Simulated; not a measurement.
# Ta5Sb4As, a composed functional: a self-consistent calculation at fixed positions

Program: an electronic-structure code (development build), plane waves with its own PAW datasets. The cell is a crystal's, with a point defect. It was generated, and needn't be a real material.

## Input

Lengths are in Å, energies in eV and positions fractional. Keys for the starting density, mixing and convergence are left out.

```yaml
crystal:
  lattice:
    - [0.114846, 0.041095, 3.742092]
    - [5.169648, -5.134242, 1.977595]
    - [5.438067, 5.517506, -1.645759]
  atoms:
    - { symbol: Ta, position: [3.0e-05, 0.96688, 0.985005] }
    - { symbol: Ta, position: [0.286697, 0.064538, 0.676798] }
    - { symbol: Ta, position: [0.376841, 0.312306, 0.049241] }
    - { symbol: Ta, position: [0.727581, 0.940201, 0.309133] }
    - { symbol: Ta, position: [0.645317, 0.679464, 0.962239] }
    - { symbol: Sb, position: [0.024096, 0.2374, 0.343427] }
    - { symbol: Sb, position: [0.313828, 0.65019, 0.244242] }
    - { symbol: Sb, position: [0.929174, 0.776775, 0.651255] }
    - { symbol: Sb, position: [0.716366, 0.35419, 0.741936] }
    - { symbol: As, position: [0.909691, 0.533387, 0.435503] }
kpoints:
  mp_grid: { grid: [5, 3, 3], shift: [0.5, 0.5, 0.5] }
magnetization:
  spin_polarized: false
scf:
  occupations: { method: cold, width: 0.1329 }
  lower_state_search: "off"
hamiltonian:
  pseudopotentials: { kind: paw }
  xc: { exchange: { rpw86: 0.33, pbe: 0.67 }, correlation: pbe }
basis:
  ecutwfc: 420
```

## Result

- Free energy: -80646.2290 eV per cell, -8064.6229 eV per atom (its zero depends on the PAW datasets)
- Energy extrapolated to zero smearing: -80646.2262 eV per cell
- Valence electrons: 140
- k-points at the start of the run: 23
- Spin: not polarised

Electrons near each atom are the smooth valence density's integral over a sphere (radii in Å: Ta 1.40, Sb 1.40, As 1.40). The spheres may overlap, only waves up to 11 Å⁻¹ are summed, and the values aren't ionic charges.

| Atom | Electrons |
|---|---|
| Ta 1 | 11.12 |
| Ta 2 | 11.11 |
| Ta 3 | 10.95 |
| Ta 4 | 11.12 |
| Ta 5 | 11.14 |
| Sb 6 | 13.49 |
| Sb 7 | 13.51 |
| Sb 8 | 13.39 |
| Sb 9 | 13.23 |
| As 10 | 14.67 |

Long-wave Fourier components of the smooth valence density, as its integral over the cell times exp(-iG·r), in electrons:

| h k l | d, Å | Re | Im |
|---|---|---|---|
| 0 0 1 | 7.792 | -3.95 | -5.86 |
| 0 1 0 | 7.258 | -3.23 | 4.75 |
| 0 1 -1 | 5.335 | 1.83 | -5.55 |
| 0 1 1 | 5.286 | 6.97 | 6.87 |
| 0 0 2 | 3.896 | -9.39 | 5.78 |
| 0 2 0 | 3.629 | -7.33 | -0.25 |
| 1 1 0 | 3.592 | -2.30 | -3.94 |
| 1 0 0 | 3.547 | 16.9 | 10.2 |
| 1 1 -1 | 3.506 | 11.7 | 3.87 |
| 1 0 -1 | 3.457 | -9.67 | -4.42 |
| 0 1 -2 | 3.446 | -8.49 | 10.6 |
| 0 1 2 | 3.419 | 0.92 | -2.88 |
| 0 2 -1 | 3.301 | 6.61 | 7.24 |
| 0 2 1 | 3.278 | -17.2 | 2.90 |

This state isn't known to be the ground state.
